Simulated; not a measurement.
# Mg4In4Na2N4P2, r2SCAN: a self-consistent calculation at fixed positions

Program: an electronic-structure code (development build), plane waves with its own PAW datasets. The cell is a stack of two films. It was generated, and needn't be a real material.

## Input

Lengths are in Å, energies in eV and positions fractional. Keys for the starting density, mixing and convergence are left out.

```yaml
crystal:
  lattice:
    - [4.744464, 0.004282, -0.029502]
    - [-0.014496, 5.536152, 0.033317]
    - [-0.06659, 0.063219, 10.820718]
  atoms:
    - { symbol: Mg, position: [0.533897, 0.878783, 0.076003] }
    - { symbol: Mg, position: [0.529617, 0.403231, 0.394081] }
    - { symbol: Mg, position: [0.022411, 0.143715, 0.240896] }
    - { symbol: Mg, position: [0.024899, 0.664419, 0.558321] }
    - { symbol: In, position: [0.026109, 0.639123, 0.238332] }
    - { symbol: In, position: [0.034039, 0.158821, 0.555777] }
    - { symbol: In, position: [0.522245, 0.379946, 0.081772] }
    - { symbol: In, position: [0.531908, 0.901864, 0.400138] }
    - { symbol: Na, position: [0.567892, 0.215444, 0.730719] }
    - { symbol: Na, position: [0.073508, 0.215689, 0.882301] }
    - { symbol: "N", position: [0.253159, 0.783995, 0.843338] }
    - { symbol: "N", position: [0.756553, 0.77669, 0.774072] }
    - { symbol: "N", position: [0.630054, 0.406814, 0.92002] }
    - { symbol: "N", position: [0.126471, 0.402109, 0.696326] }
    - { symbol: P, position: [0.072535, 0.71644, 0.734499] }
    - { symbol: P, position: [0.568265, 0.715062, 0.881145] }
kpoints:
  mp_grid: { grid: [4, 3, 2], shift: [0.0, 0.5, 0.5] }
magnetization:
  spin_polarized: false
scf:
  occupations: { method: gaussian, width: 0.1729 }
  lower_state_search: "off"
hamiltonian:
  pseudopotentials: { kind: paw }
  xc: r2scan
basis:
  ecutwfc: 500
```

## Result

- Free energy: -36185.1451 eV per cell, -2261.5716 eV per atom (its zero depends on the PAW datasets)
- Energy extrapolated to zero smearing: -36185.1213 eV per cell
- Valence electrons: 140
- k-points at the start of the run: 12
- Spin: not polarised

Electrons near each atom are the smooth valence density's integral over a sphere (radii in Å: Mg 1.40, In 1.40, Na 1.40, N 1.02, P 1.39). The spheres may overlap, only waves up to 11 Å⁻¹ are summed, and the values aren't ionic charges.

| Atom | Electrons |
|---|---|
| Mg 1 | 9.11 |
| Mg 2 | 8.91 |
| Mg 3 | 8.90 |
| Mg 4 | 9.62 |
| In 5 | 11.52 |
| In 6 | 11.62 |
| In 7 | 11.98 |
| In 8 | 11.52 |
| Na 9 | 8.41 |
| Na 10 | 8.39 |
| N 11 | 5.55 |
| N 12 | 5.52 |
| N 13 | 5.09 |
| N 14 | 4.96 |
| P 15 | 7.38 |
| P 16 | 7.28 |

Long-wave Fourier components of the smooth valence density, as its integral over the cell times exp(-iG·r), in electrons:

| h k l | d, Å | Re | Im |
|---|---|---|---|
| 0 0 1 | 10.819 | -2.97 | 0.11 |
| 0 1 0 | 5.536 | -3.93 | -4.90 |
| 0 0 2 | 5.410 | -6.10 | 2.54 |
| 0 1 1 | 4.952 | -0.46 | -1.51 |
| 0 1 -1 | 4.905 | -9.06 | -1.27 |
| 1 0 0 | 4.744 | 0.04 | 0.27 |
| 1 0 -1 | 4.365 | -19.1 | -4.40 |
| 1 0 1 | 4.325 | -14.4 | 10.7 |
| 0 1 2 | 3.892 | -1.21 | 0.84 |
| 0 1 -2 | 3.846 | 3.93 | -4.39 |
| 0 0 3 | 3.607 | -8.41 | -3.36 |
| 1 -1 0 | 3.605 | 0.88 | -0.13 |
| 1 1 0 | 3.599 | -1.08 | 0.37 |
| 1 0 -2 | 3.589 | -14.0 | 15.3 |

This state isn't known to be the ground state.
